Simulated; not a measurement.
# CuSi2, HSE06: a self-consistent calculation at fixed positions

Program: an electronic-structure code (development build), plane waves with its own PAW datasets. The cell is a known structure type with other elements put in, at an estimated volume. It was generated, and needn't be a real material.

## Input

Lengths are in Å, energies in eV and positions fractional. Keys for the starting density, mixing and convergence are left out.

```yaml
crystal:
  lattice:
    - [3.506344, 0.0, 0.0]
    - [-1.753172, 3.036585, 0.0]
    - [0.0, 0.0, 4.004165]
  atoms:
    - { symbol: Cu, position: [0.0, 0.0, 0.0], spin: 1.0 }
    - { symbol: Si, position: [0.3333, 0.6667, 0.5] }
    - { symbol: Si, position: [0.6666, 0.3333, 0.5] }
kpoints:
  mp_grid: { grid: [4, 4, 3], shift: [0, 0, 0] }
magnetization:
  spin_polarized: true
scf:
  occupations: { method: gaussian, width: 0.0195 }
hamiltonian:
  pseudopotentials: { kind: paw }
  xc: hse06
basis:
  ecutwfc: 420
```

## Result

The hybrid ran on the mesh above. Its free energy and density were then corrected to a 6×6×5 mesh, by adding the change that a PBE run showed between the two meshes.

- Free energy: -7893.4356 eV per cell, -2631.1452 eV per atom (its zero depends on the PAW datasets)
- Valence electrons: 27
- k-points at the start of the run: 14
- Spin: collinear, with every site's spin moment under 0.01 μB

Electrons near each atom are the smooth valence density's integral over a sphere (radii in Å: Cu 1.40, Si 1.40). The spheres may overlap, only waves up to 11 Å⁻¹ are summed, and the values aren't ionic charges.

| Atom | Electrons |
|---|---|
| Cu 1 | 18.41 |
| Si 2 | 4.23 |
| Si 3 | 4.23 |

Long-wave Fourier components of the smooth valence density, as its integral over the cell times exp(-iG·r), in electrons:

| h k l | d, Å | Re | Im |
|---|---|---|---|
| 0 0 1 | 4.004 | 12.3 | 0.00 |
| 0 1 0 | 3.037 | 13.5 | 0.00 |
| 1 0 0 | 3.037 | 13.5 | 0.00 |
| 1 -1 0 | 3.037 | 13.5 | 0.00 |
| 0 1 1 | 2.420 | 13.6 | 0.00 |
| 0 1 -1 | 2.420 | 13.6 | 0.00 |
| 1 0 1 | 2.420 | 13.6 | 0.00 |
| 1 0 -1 | 2.420 | 13.6 | 0.00 |
| 1 -1 1 | 2.420 | 13.6 | 0.00 |
| 1 -1 -1 | 2.420 | 13.6 | 0.00 |
| 0 0 2 | 2.002 | 11.8 | 0.00 |
| 1 1 0 | 1.753 | 9.79 | 0.00 |
| 1 -2 0 | 1.753 | 9.79 | 0.00 |
| 2 -1 0 | 1.753 | 9.80 | 0.00 |

This state isn't known to be the ground state.
